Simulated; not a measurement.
# O2Pt, r2SCAN: a self-consistent calculation at fixed positions

Program: an electronic-structure code (development build), plane waves with its own PAW datasets. The cell matches entry 1537410 of the Crystallography Open Database, at 1.023 times its volume per atom.

## Input

Lengths are in Å, energies in eV and positions fractional. Keys for the starting density, mixing and convergence are left out.

```yaml
crystal:
  lattice:
    - [3.12374126, 0.0, 0.0]
    - [-1.56187063, 2.70524055, 0.0]
    - [0.0, 0.0, 4.1928669]
  atoms:
    - { symbol: O, position: [0.3333, 0.6667, 0.25] }
    - { symbol: O, position: [0.6667, 0.3333, 0.75] }
    - { symbol: Pt, position: [0.0, 0.0, 0.0] }
kpoints:
  mp_grid: { grid: [7, 7, 4], shift: [0.0, 0.0, 0.5] }
magnetization:
  spin_polarized: false
scf:
  occupations: { method: gaussian, width: 0.1613 }
  lower_state_search: "off"
hamiltonian:
  pseudopotentials: { kind: paw }
  xc: r2scan
basis:
  ecutwfc: 500
```

## Result

- Free energy: -13670.2566 eV per cell, -4556.7522 eV per atom (its zero depends on the PAW datasets)
- Energy extrapolated to zero smearing: -13670.2566 eV per cell
- Valence electrons: 30
- k-points at the start of the run: 56
- Spin: not polarised

Electrons near each atom are the smooth valence density's integral over a sphere (radii in Å: O 0.95, Pt 1.40). The spheres may overlap, only waves up to 11 Å⁻¹ are summed, and the values aren't ionic charges.

| Atom | Electrons |
|---|---|
| O 1 | 5.60 |
| O 2 | 5.60 |
| Pt 3 | 17.15 |

Long-wave Fourier components of the smooth valence density, as its integral over the cell times exp(-iG·r), in electrons:

| h k l | d, Å | Re | Im |
|---|---|---|---|
| 0 0 1 | 4.193 | 13.4 | 0.00 |
| 0 1 0 | 2.705 | 5.60 | 0.00 |
| 1 0 0 | 2.705 | 5.60 | 0.00 |
| 1 -1 0 | 2.705 | 5.60 | 0.00 |
| 0 1 1 | 2.273 | 13.9 | 0.00 |
| 0 1 -1 | 2.273 | 1.85 | 0.00 |
| 1 0 1 | 2.273 | 1.85 | 0.00 |
| 1 0 -1 | 2.273 | 13.9 | 0.00 |
| 1 -1 1 | 2.273 | 13.8 | 0.00 |
| 1 -1 -1 | 2.273 | 1.85 | 0.00 |
| 0 0 2 | 2.096 | 0.72 | 0.00 |
| 0 1 2 | 1.657 | 6.42 | 0.00 |
| 0 1 -2 | 1.657 | 6.55 | 0.00 |
| 1 0 2 | 1.657 | 6.55 | 0.00 |

This state isn't known to be the ground state.
